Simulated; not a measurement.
# Sc2Ir2Ni, a composed functional: a self-consistent calculation at fixed positions

Program: an electronic-structure code (development build), plane waves with its own PAW datasets. The cell is a crystal's, with a point defect. It was generated, and needn't be a real material.

## Input

Lengths are in Å, energies in eV and positions fractional. Keys for the starting density, mixing and convergence are left out.

```yaml
crystal:
  lattice:
    - [4.188982, -0.024134, 0.000306]
    - [2.125109, -5.259068, -0.023485]
    - [-0.000296, -0.018044, -4.052426]
  atoms:
    - { symbol: Sc, position: [0.127428, 0.733932, 0.786337] }
    - { symbol: Sc, position: [0.842287, 0.279942, 0.243258] }
    - { symbol: Ir, position: [0.433552, 0.192248, 0.727806] }
    - { symbol: Ir, position: [0.634026, 0.802965, 0.245755] }
    - { symbol: Ni, position: [0.25574, 0.441328, 0.241409] }
kpoints:
  mp_grid: { grid: [5, 4, 5], shift: [0.0, 0.5, 0.5] }
magnetization:
  spin_polarized: false
scf:
  occupations: { method: fermi_dirac }
  lower_state_search: "off"
hamiltonian:
  pseudopotentials: { kind: paw }
  xc: { exchange: { b88: 0.15, slater: 0.85 }, correlation: lyp }
basis:
  ecutwfc: 420
```

## Result

- Free energy: -33157.8005 eV per cell, -6631.5601 eV per atom (its zero depends on the PAW datasets)
- Energy extrapolated to zero smearing: -33157.7380 eV per cell
- Valence electrons: 74
- k-points at the start of the run: 50
- Spin: not polarised

Electrons near each atom are the smooth valence density's integral over a sphere (radii in Å: Sc 1.40, Ir 1.40, Ni 1.38). The spheres may overlap, only waves up to 11 Å⁻¹ are summed, and the values aren't ionic charges.

| Atom | Electrons |
|---|---|
| Sc 1 | 9.65 |
| Sc 2 | 9.88 |
| Ir 3 | 15.96 |
| Ir 4 | 15.85 |
| Ni 5 | 18.32 |

Long-wave Fourier components of the smooth valence density, as its integral over the cell times exp(-iG·r), in electrons:

| h k l | d, Å | Re | Im |
|---|---|---|---|
| 0 1 0 | 5.247 | -8.18 | -5.63 |
| 0 0 1 | 4.052 | 1.55 | -15.6 |
| 1 1 0 | 3.906 | -14.5 | 18.9 |
| 1 0 0 | 3.875 | -10.4 | -9.94 |
| 0 1 1 | 3.221 | 0.44 | 16.6 |
| 0 1 -1 | 3.193 | -3.10 | -11.3 |
| 1 1 1 | 2.817 | -4.80 | 6.38 |
| 1 1 -1 | 2.808 | 7.70 | -5.32 |
| 1 0 -1 | 2.805 | -4.58 | 0.23 |
| 1 0 1 | 2.796 | 8.64 | -1.75 |
| 1 2 0 | 2.700 | 3.15 | -10.7 |
| 1 -1 0 | 2.670 | 0.13 | 9.30 |
| 0 2 0 | 2.623 | -14.5 | 9.13 |
| 1 2 1 | 2.254 | -28.2 | -5.96 |

This state isn't known to be the ground state.
